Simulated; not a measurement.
# Yb2Cl2O4H4, PBE: a self-consistent calculation at fixed positions

Program: an electronic-structure code (development build), plane waves with its own PAW datasets. The cell matches entry 4315698 of the Crystallography Open Database, at 0.976 times its volume per atom.

## Input

Lengths are in Å, energies in eV and positions fractional. Keys for the starting density, mixing and convergence are left out.

```yaml
crystal:
  lattice:
    - [6.123754, 0.0, 0.0]
    - [0.0, 3.497672, 0.0]
    - [-1.722379, 0.0, 6.25605]
  atoms:
    - { symbol: Yb, position: [0.28036, 0.25, 0.10779] }
    - { symbol: Yb, position: [0.71964, 0.75, 0.89221] }
    - { symbol: Cl, position: [0.2279, 0.75, 0.4242] }
    - { symbol: Cl, position: [0.7721, 0.25, 0.5758] }
    - { symbol: O, position: [0.1049, 0.75, 0.9072] }
    - { symbol: O, position: [0.8951, 0.25, 0.0928] }
    - { symbol: H, position: [0.13, 0.75, 0.7655] }
    - { symbol: H, position: [0.87, 0.25, 0.2345] }
    - { symbol: O, position: [0.5411, 0.75, 0.1587] }
    - { symbol: O, position: [0.4589, 0.25, 0.8413] }
    - { symbol: H, position: [0.6459, 0.75, 0.3005] }
    - { symbol: H, position: [0.3541, 0.25, 0.6995] }
kpoints:
  mp_grid: { grid: [3, 5, 3], shift: [0.0, 0.0, 0.5] }
magnetization:
  spin_polarized: false
scf:
  occupations: { method: fermi_dirac }
  lower_state_search: "off"
hamiltonian:
  pseudopotentials: { kind: paw }
  xc: pbe
basis:
  ecutwfc: 420
```

## Result

- Free energy: -32093.6617 eV per cell, -2674.4718 eV per atom (its zero depends on the PAW datasets)
- Energy extrapolated to zero smearing: -32093.3676 eV per cell
- Valence electrons: 90
- k-points at the start of the run: 15
- Spin: not polarised

Electrons near each atom are the smooth valence density's integral over a sphere (radii in Å: Yb 1.40, Cl 1.28, O 0.95, H 0.66). The spheres may overlap, only waves up to 11 Å⁻¹ are summed, and the values aren't ionic charges.

| Atom | Electrons |
|---|---|
| Yb 1 | 22.09 |
| Yb 2 | 22.09 |
| Cl 3 | 6.26 |
| Cl 4 | 6.26 |
| O 5 | 5.90 |
| O 6 | 5.90 |
| H 7 | 1.04 |
| H 8 | 1.04 |
| O 9 | 5.89 |
| O 10 | 5.89 |
| H 11 | 1.04 |
| H 12 | 1.04 |

Long-wave Fourier components of the smooth valence density, as its integral over the cell times exp(-iG·r), in electrons:

| h k l | d, Å | Re | Im |
|---|---|---|---|
| 0 0 1 | 6.256 | 38.0 | 0.00 |
| 1 0 0 | 5.904 | -8.24 | 0.00 |
| 1 0 -1 | 5.008 | 16.3 | 0.00 |
| 1 0 1 | 3.818 | -24.4 | 0.00 |
| 1 0 -2 | 3.129 | 24.5 | 0.00 |
| 0 0 2 | 3.128 | 9.52 | 0.00 |
| 0 1 1 | 3.053 | -14.7 | 0.00 |
| 0 1 -1 | 3.053 | 14.7 | 0.00 |
| 1 1 0 | 3.009 | -21.9 | 0.00 |
| 1 -1 0 | 3.009 | 21.9 | 0.00 |
| 2 0 -1 | 2.994 | -19.2 | 0.00 |
| 2 0 0 | 2.952 | -26.9 | 0.00 |
| 1 1 -1 | 2.868 | -18.5 | 0.00 |
| 1 -1 -1 | 2.868 | 18.5 | 0.00 |

This state isn't known to be the ground state.
